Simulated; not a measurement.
# Ba3Si2Ge2, a composed functional: a self-consistent calculation at fixed positions

Program: an electronic-structure code (development build), plane waves with its own PAW datasets. The cell is a known structure type with other elements put in, at an estimated volume, with no exact symmetry. It was generated, and needn't be a real material.

## Input

Lengths are in Å, energies in eV and positions fractional. Keys for the starting density, mixing and convergence are left out.

```yaml
crystal:
  lattice:
    - [-0.16445959, -0.01228699, 5.03098009]
    - [4.23542777, 0.05016642, -0.1360733]
    - [2.31670772, 10.0570868, -2.60718871]
  atoms:
    - { symbol: Ba, position: [0.981153, 0.44349, 0.012771] }
    - { symbol: Si, position: [0.361626, 0.600544, 0.756317] }
    - { symbol: Si, position: [0.698261, 0.340234, 0.278613] }
    - { symbol: Ge, position: [0.480932, 0.976072, 0.905637] }
    - { symbol: Ge, position: [0.564977, 0.89012, 0.113723] }
    - { symbol: Ba, position: [0.217029, 0.828611, 0.389845] }
    - { symbol: Ba, position: [0.787141, 0.143022, 0.670534] }
kpoints:
  mp_grid: { grid: [4, 5, 2], shift: [0.0, 0.0, 0.5] }
magnetization:
  spin_polarized: false
scf:
  occupations: { method: fermi_dirac }
  lower_state_search: "off"
hamiltonian:
  pseudopotentials: { kind: paw }
  xc: { exchange: slater, correlation: lyp }
basis:
  ecutwfc: 420
```

## Result

- Free energy: -26684.0585 eV per cell, -3812.0084 eV per atom (its zero depends on the PAW datasets)
- Energy extrapolated to zero smearing: -26683.9788 eV per cell
- Valence electrons: 66
- k-points at the start of the run: 20
- Spin: not polarised

Electrons near each atom are the smooth valence density's integral over a sphere (radii in Å: Ba 1.40, Si 1.40, Ge 1.40). The spheres may overlap, only waves up to 11 Å⁻¹ are summed, and the values aren't ionic charges.

| Atom | Electrons |
|---|---|
| Ba 1 | 7.41 |
| Si 2 | 3.11 |
| Si 3 | 3.01 |
| Ge 4 | 13.33 |
| Ge 5 | 13.22 |
| Ba 6 | 7.36 |
| Ba 7 | 7.39 |

Long-wave Fourier components of the smooth valence density, as its integral over the cell times exp(-iG·r), in electrons:

| h k l | d, Å | Re | Im |
|---|---|---|---|
| 0 0 1 | 10.024 | 18.6 | 0.18 |
| 0 0 2 | 5.012 | 5.12 | 0.25 |
| 1 0 -1 | 4.877 | -12.3 | 4.81 |
| 1 0 0 | 4.868 | -16.1 | 4.51 |
| 0 1 1 | 4.156 | 14.7 | 5.37 |
| 0 1 0 | 4.118 | 17.8 | 6.99 |
| 1 0 -2 | 4.022 | -13.4 | -1.94 |
| 1 0 1 | 4.008 | -13.7 | 3.75 |
| 0 1 2 | 3.611 | 0.53 | 4.63 |
| 0 1 -1 | 3.536 | 1.28 | 2.37 |
| 1 -1 -1 | 3.343 | -11.2 | 10.5 |
| 0 0 3 | 3.341 | 3.05 | -3.69 |
| 1 -1 -2 | 3.191 | -20.6 | 5.19 |
| 1 -1 0 | 3.151 | -24.0 | 10.9 |

This state isn't known to be the ground state.
